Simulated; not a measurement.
# In8Pd2Ni2, PBE: a self-consistent calculation at fixed positions

Program: an electronic-structure code (development build), plane waves with its own PAW datasets. The cell is a known structure type with other elements put in, then strained and with its atoms displaced. It was generated, and needn't be a real material.

## Input

Lengths are in Å, energies in eV and positions fractional. Keys for the starting density, mixing and convergence are left out.

```yaml
crystal:
  lattice:
    - [4.429757, -0.062291, 0.039992]
    - [2.332477, -8.471299, 0.042027]
    - [-0.066181, 0.019311, -7.316082]
  atoms:
    - { symbol: In, position: [0.501499, 0.999668, 0.996747] }
    - { symbol: In, position: [0.478094, 0.001862, 0.503465] }
    - { symbol: In, position: [0.907764, 0.14399, 0.751069] }
    - { symbol: In, position: [0.070806, 0.857323, 0.24371] }
    - { symbol: Pd, position: [0.123586, 0.751453, 0.755494] }
    - { symbol: Pd, position: [0.873214, 0.254612, 0.247273] }
    - { symbol: In, position: [0.298913, 0.364682, 0.954126] }
    - { symbol: In, position: [0.692716, 0.624093, 0.447658] }
    - { symbol: In, position: [0.686137, 0.626783, 0.047318] }
    - { symbol: In, position: [0.298258, 0.379374, 0.547721] }
    - { symbol: Ni, position: [0.777061, 0.450412, 0.74736] }
    - { symbol: Ni, position: [0.225146, 0.550177, 0.253157] }
kpoints:
  mp_grid: { grid: [4, 2, 3], shift: [0.5, 0.5, 0.0] }
magnetization:
  spin_polarized: false
scf:
  occupations: { method: fermi_dirac, width: 0.1118 }
  lower_state_search: "off"
hamiltonian:
  pseudopotentials: { kind: paw }
  xc: pbe
basis:
  ecutwfc: 420
```

## Result

- Free energy: -70407.0450 eV per cell, -5867.2538 eV per atom (its zero depends on the PAW datasets)
- Energy extrapolated to zero smearing: -70406.9183 eV per cell
- Valence electrons: 176
- k-points at the start of the run: 12
- Spin: not polarised

Electrons near each atom are the smooth valence density's integral over a sphere (radii in Å: In 1.40, Pd 1.40, Ni 1.38). The spheres may overlap, only waves up to 11 Å⁻¹ are summed, and the values aren't ionic charges.

| Atom | Electrons |
|---|---|
| In 1 | 11.39 |
| In 2 | 11.36 |
| In 3 | 11.45 |
| In 4 | 11.44 |
| Pd 5 | 16.92 |
| Pd 6 | 16.93 |
| In 7 | 11.45 |
| In 8 | 11.48 |
| In 9 | 11.46 |
| In 10 | 11.48 |
| Ni 11 | 17.58 |
| Ni 12 | 17.59 |

Long-wave Fourier components of the smooth valence density, as its integral over the cell times exp(-iG·r), in electrons:

| h k l | d, Å | Re | Im |
|---|---|---|---|
| 0 1 0 | 8.438 | -28.0 | -0.36 |
| 0 0 1 | 7.315 | 0.93 | 0.07 |
| 0 1 -1 | 5.540 | -3.17 | -1.13 |
| 0 1 1 | 5.514 | 6.35 | 1.51 |
| 1 1 0 | 4.313 | 6.64 | -1.03 |
| 1 0 0 | 4.254 | 10.1 | -0.42 |
| 0 2 0 | 4.219 | 10.3 | 0.76 |
| 1 1 -1 | 3.746 | -7.27 | 1.26 |
| 1 0 -1 | 3.703 | 9.31 | 1.07 |
| 1 1 1 | 3.685 | 7.67 | 0.61 |
| 0 2 -1 | 3.662 | 7.20 | 0.34 |
| 0 0 2 | 3.658 | -27.5 | 0.25 |
| 1 0 1 | 3.652 | -8.76 | 0.92 |
| 0 2 1 | 3.647 | -13.3 | 0.58 |

This state isn't known to be the ground state.
